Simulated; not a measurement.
# Al6C6Ag3, r2SCAN: a self-consistent calculation at fixed positions

Program: an electronic-structure code (development build), plane waves with its own PAW datasets. The cell is a slab in vacuum. It was generated, and needn't be a real material.

## Input

Lengths are in Å, energies in eV and positions fractional. Keys for the starting density, mixing and convergence are left out.

```yaml
crystal:
  lattice:
    - [3.344142, 0.0, 0.0]
    - [0.463911, -5.763389, 0.0]
    - [0.0, 0.0, 25.04697306]
  atoms:
    - { symbol: Al, position: [0.035538, 0.375617, 0.37650932] }
    - { symbol: Al, position: [0.503472, 0.391342, 0.49080256] }
    - { symbol: Al, position: [0.919458, 0.389437, 0.61781034] }
    - { symbol: Al, position: [0.511568, 0.650858, 0.34303716] }
    - { symbol: Al, position: [0.983413, 0.662364, 0.46081178] }
    - { symbol: Al, position: [0.414613, 0.659003, 0.57453873] }
    - { symbol: C, position: [0.069481, 0.745664, 0.37683777] }
    - { symbol: C, position: [0.47684, 0.775085, 0.49777491] }
    - { symbol: C, position: [0.922524, 0.731566, 0.61568806] }
    - { symbol: C, position: [0.608831, 0.267009, 0.33936237] }
    - { symbol: C, position: [0.978461, 0.304738, 0.46363801] }
    - { symbol: C, position: [0.42464, 0.2929, 0.57934872] }
    - { symbol: Ag, position: [0.498147, 0.019094, 0.42340607] }
    - { symbol: Ag, position: [0.92873, 0.034682, 0.54602118] }
    - { symbol: Ag, position: [0.408454, 0.02322, 0.66063764] }
kpoints:
  mp_grid: { grid: [5, 3, 1], shift: [0.5, 0.0, 0.0] }
magnetization:
  spin_polarized: false
scf:
  occupations: { method: fermi_dirac, width: 0.0118 }
  lower_state_search: "off"
hamiltonian:
  pseudopotentials: { kind: paw }
  xc: r2scan
efield:
  axis: 3
  dipole_correction: true
basis:
  ecutwfc: 500
```

## Result

- Free energy: -27549.3434 eV per cell, -1836.6229 eV per atom (its zero depends on the PAW datasets)
- Energy extrapolated to zero smearing: -27549.3402 eV per cell
- Valence electrons: 99
- k-points at the start of the run: 8
- Spin: not polarised

Electrons near each atom are the smooth valence density's integral over a sphere (radii in Å: Al 1.40, C 1.06, Ag 1.40). The spheres may overlap, only waves up to 11 Å⁻¹ are summed, and the values aren't ionic charges.

| Atom | Electrons |
|---|---|
| Al 1 | 2.95 |
| Al 2 | 3.27 |
| Al 3 | 2.78 |
| Al 4 | 2.79 |
| Al 5 | 3.01 |
| Al 6 | 3.03 |
| C 7 | 3.86 |
| C 8 | 3.88 |
| C 9 | 3.77 |
| C 10 | 3.58 |
| C 11 | 4.00 |
| C 12 | 3.83 |
| Ag 13 | 18.12 |
| Ag 14 | 18.16 |
| Ag 15 | 17.89 |

Long-wave Fourier components of the smooth valence density, as its integral over the cell times exp(-iG·r), in electrons:

| h k l | d, Å | Re | Im |
|---|---|---|---|
| 0 0 1 | 25.047 | -78.4 | 7.97 |
| 0 0 2 | 12.524 | 32.4 | -7.60 |
| 0 0 3 | 8.349 | 6.40 | -0.83 |
| 0 0 4 | 6.262 | -17.8 | 8.47 |
| 0 1 0 | 5.763 | 39.8 | -6.89 |
| 0 1 1 | 5.617 | -30.5 | 16.7 |
| 0 1 -1 | 5.617 | -31.9 | -6.35 |
| 0 1 2 | 5.236 | 11.0 | -12.3 |
| 0 1 -2 | 5.236 | 13.5 | 8.57 |
| 0 0 5 | 5.009 | 8.33 | -6.53 |
| 0 1 3 | 4.743 | 4.50 | -2.33 |
| 0 1 -3 | 4.743 | 1.51 | 2.46 |
| 0 1 4 | 4.241 | -7.89 | 12.4 |
| 0 1 -4 | 4.241 | -5.28 | -13.9 |

This state isn't known to be the ground state.
